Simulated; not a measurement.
# SLi2, HSE06: a self-consistent calculation at fixed positions

Program: an electronic-structure code (development build), plane waves with its own PAW datasets. The cell is a known structure type with other elements put in, then strained and with its atoms displaced. It was generated, and needn't be a real material.

## Input

Lengths are in Å, energies in eV and positions fractional. Keys for the starting density, mixing and convergence are left out.

```yaml
crystal:
  lattice:
    - [-0.010939, 2.881198, 2.879443]
    - [2.876489, -0.017363, 2.885867]
    - [2.863142, 2.874274, -0.004016]
  atoms:
    - { symbol: S, position: [0.905743, 0.981752, 0.065325] }
    - { symbol: Li, position: [0.351976, 0.203058, 0.276011] }
    - { symbol: Li, position: [0.880221, 0.653516, 0.707638] }
kpoints:
  mp_grid: { grid: [3, 3, 3], shift: [0, 0, 0] }
magnetization:
  spin_polarized: false
scf:
  occupations: { method: fermi_dirac }
hamiltonian:
  pseudopotentials: { kind: paw }
  xc: hse06
basis:
  ecutwfc: 420
```

## Result

The hybrid ran on the mesh above. Its free energy and density were then corrected to a 5×5×5 mesh, by adding the change that a PBE run showed between the two meshes.

- Free energy: -1315.1640 eV per cell, -438.3880 eV per atom (its zero depends on the PAW datasets)
- Valence electrons: 12
- k-points at the start of the run: 14
- Spin: not polarised

Electrons near each atom are the smooth valence density's integral over a sphere (radii in Å: S 1.32, Li 1.40). The spheres may overlap, only waves up to 11 Å⁻¹ are summed, and the values aren't ionic charges.

| Atom | Electrons |
|---|---|
| S 1 | 5.51 |
| Li 2 | 3.39 |
| Li 3 | 2.98 |

Long-wave Fourier components of the smooth valence density, as its integral over the cell times exp(-iG·r), in electrons:

| h k l | d, Å | Re | Im |
|---|---|---|---|
| 0 1 0 | 3.342 | 2.72 | 0.10 |
| 1 0 0 | 3.332 | 2.92 | 1.67 |
| 0 0 1 | 3.322 | 2.14 | -1.37 |
| 1 1 1 | 3.316 | 4.14 | 0.71 |
| 1 0 1 | 2.886 | -0.32 | 2.73 |
| 1 1 0 | 2.885 | -1.57 | 2.66 |
| 0 1 1 | 2.875 | -0.57 | -2.40 |
| 1 -1 0 | 2.046 | 1.78 | -2.32 |
| 0 1 -1 | 2.044 | 3.49 | 1.59 |
| 1 2 1 | 2.037 | 3.46 | 0.92 |
| 2 1 1 | 2.037 | 2.21 | -1.80 |
| 1 0 -1 | 2.036 | 2.40 | -1.36 |
| 1 1 2 | 2.029 | 3.42 | -0.59 |
| 1 -1 1 | 1.746 | 0.29 | 0.01 |

This state isn't known to be the ground state.
